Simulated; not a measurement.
# BC2N, r2SCAN: a self-consistent calculation at fixed positions

Program: an electronic-structure code (development build), plane waves with its own PAW datasets. The cell matches entry 1525964 of the Crystallography Open Database, at 0.984 times its volume per atom.

## Input

Lengths are in Å, energies in eV and positions fractional. Keys for the starting density, mixing and convergence are left out.

```yaml
crystal:
  lattice:
    - [2.51456864, 0.0, 0.0]
    - [0.0, 2.48910465, 0.0]
    - [0.0, 0.0, 3.5680416]
  atoms:
    - { symbol: B, position: [0.5, 0.0, 0.124] }
    - { symbol: C, position: [0.0, 0.0, 0.866] }
    - { symbol: C, position: [0.0, 0.5, 0.631] }
    - { symbol: "N", position: [0.5, 0.5, 0.38] }
kpoints:
  mp_grid: { grid: [7, 7, 5], shift: [0.5, 0.5, 0.5] }
magnetization:
  spin_polarized: false
scf:
  occupations: { method: fermi_dirac, width: 0.0445 }
  lower_state_search: "off"
hamiltonian:
  pseudopotentials: { kind: paw }
  xc: r2scan
basis:
  ecutwfc: 500
```

## Result

- Free energy: -1045.2209 eV per cell, -261.3052 eV per atom (its zero depends on the PAW datasets)
- Energy extrapolated to zero smearing: -1045.2209 eV per cell
- Valence electrons: 16
- k-points at the start of the run: 48
- Spin: not polarised

Electrons near each atom are the smooth valence density's integral over a sphere (radii in Å: B 1.15, C 1.06, N 1.02). The spheres may overlap, only waves up to 11 Å⁻¹ are summed, and the values aren't ionic charges.

| Atom | Electrons |
|---|---|
| B 1 | 4.49 |
| C 2 | 4.89 |
| C 3 | 4.70 |
| N 4 | 5.54 |

Long-wave Fourier components of the smooth valence density, as the integral over the cell of the density times exp(-iG·r), in electrons:

| h k l | d, Å | Re | Im |
|---|---|---|---|
| 0 0 1 | 3.568 | -1.30 | 0.26 |
| 1 0 0 | 2.515 | -0.12 | 0.00 |
| 0 1 0 | 2.489 | -1.47 | 0.00 |
| 1 0 1 | 2.055 | 1.27 | 4.03 |
| 1 0 -1 | 2.055 | 1.27 | -4.03 |
| 0 1 1 | 2.041 | 3.91 | 1.20 |
| 0 1 -1 | 2.041 | 3.91 | -1.20 |
| 0 0 2 | 1.784 | -0.10 | 1.43 |
| 1 1 0 | 1.769 | 1.41 | 0.00 |
| 1 -1 0 | 1.769 | 1.41 | 0.00 |
| 1 1 1 | 1.585 | -0.21 | -0.80 |
| 1 1 -1 | 1.585 | -0.21 | 0.80 |
| 1 -1 1 | 1.585 | -0.21 | -0.80 |
| 1 -1 -1 | 1.585 | -0.21 | 0.80 |

This state isn't known to be the ground state.
